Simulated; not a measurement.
# Ir6B10, PBE: a self-consistent calculation at fixed positions

Program: an electronic-structure code (development build), plane waves with its own PAW datasets. The cell is a known structure type with other elements put in, then strained and with its atoms displaced. It was generated, and needn't be a real material.

## Input

Lengths are in Å, energies in eV and positions fractional. Keys for the starting density, mixing and convergence are left out.

```yaml
crystal:
  lattice:
    - [-0.010163, -0.033357, 4.363666]
    - [4.182456, -4.269598, 2.204132]
    - [4.143461, 4.22044, -2.223675]
  atoms:
    - { symbol: Ir, position: [0.669633, 0.501386, 0.827069] }
    - { symbol: Ir, position: [0.143016, 0.192985, 0.510404] }
    - { symbol: Ir, position: [0.333089, 0.532278, 0.204507] }
    - { symbol: Ir, position: [0.858563, 0.802512, 0.500168] }
    - { symbol: Ir, position: [0.250462, 0.037177, 0.005991] }
    - { symbol: Ir, position: [0.777061, 0.980738, 0.012182] }
    - { symbol: B, position: [0.193953, 0.870147, 0.32022] }
    - { symbol: B, position: [0.094816, 0.698453, 0.852252] }
    - { symbol: B, position: [0.778062, 0.138246, 0.700854] }
    - { symbol: B, position: [0.938091, 0.298347, 0.159016] }
    - { symbol: B, position: [0.33467, 0.276952, 0.871316] }
    - { symbol: B, position: [0.428869, 0.868366, 0.71393] }
    - { symbol: B, position: [0.730289, 0.692397, 0.131173] }
    - { symbol: B, position: [0.55006, 0.123158, 0.309926] }
    - { symbol: B, position: [0.73387, 0.507, 0.502879] }
    - { symbol: B, position: [0.263893, 0.485585, 0.47767] }
kpoints:
  mp_grid: { grid: [5, 3, 3], shift: [0.5, 0.5, 0.5] }
magnetization:
  spin_polarized: false
scf:
  occupations: { method: fermi_dirac }
  lower_state_search: "off"
hamiltonian:
  pseudopotentials: { kind: paw }
  xc: pbe
basis:
  ecutwfc: 420
```

## Result

- Free energy: -73157.8621 eV per cell, -4572.3664 eV per atom (its zero depends on the PAW datasets)
- Energy extrapolated to zero smearing: -73157.8038 eV per cell
- Valence electrons: 132
- k-points at the start of the run: 23
- Spin: not polarised

Electrons near each atom are the smooth valence density's integral over a sphere (radii in Å: Ir 1.40, B 1.15). The spheres may overlap, only waves up to 11 Å⁻¹ are summed, and the values aren't ionic charges.

| Atom | Electrons |
|---|---|
| Ir 1 | 16.38 |
| Ir 2 | 16.51 |
| Ir 3 | 16.60 |
| Ir 4 | 16.47 |
| Ir 5 | 17.45 |
| Ir 6 | 17.38 |
| B 7 | 3.01 |
| B 8 | 2.81 |
| B 9 | 2.81 |
| B 10 | 2.90 |
| B 11 | 3.00 |
| B 12 | 2.86 |
| B 13 | 2.99 |
| B 14 | 2.91 |
| B 15 | 3.27 |
| B 16 | 3.30 |

Long-wave Fourier components of the smooth valence density, as its integral over the cell times exp(-iG·r), in electrons:

| h k l | d, Å | Re | Im |
|---|---|---|---|
| 0 1 0 | 5.968 | 8.57 | 1.37 |
| 0 0 1 | 5.898 | 8.89 | -1.98 |
| 0 1 -1 | 4.228 | 5.07 | -0.73 |
| 0 1 1 | 4.163 | 10.7 | -0.66 |
| 1 1 -1 | 3.902 | -4.11 | 0.41 |
| 1 0 -1 | 3.872 | 1.23 | 1.89 |
| 1 1 0 | 3.857 | -1.53 | -1.07 |
| 1 0 0 | 3.853 | 4.59 | -0.41 |
| 0 2 0 | 2.984 | 20.1 | -7.04 |
| 0 0 2 | 2.949 | 22.7 | 0.25 |
| 1 2 -1 | 2.877 | 18.9 | 0.19 |
| 1 1 -2 | 2.867 | -26.3 | -2.45 |
| 1 2 0 | 2.848 | -32.9 | 3.71 |
| 1 0 -2 | 2.845 | 27.0 | 4.94 |

This state isn't known to be the ground state.
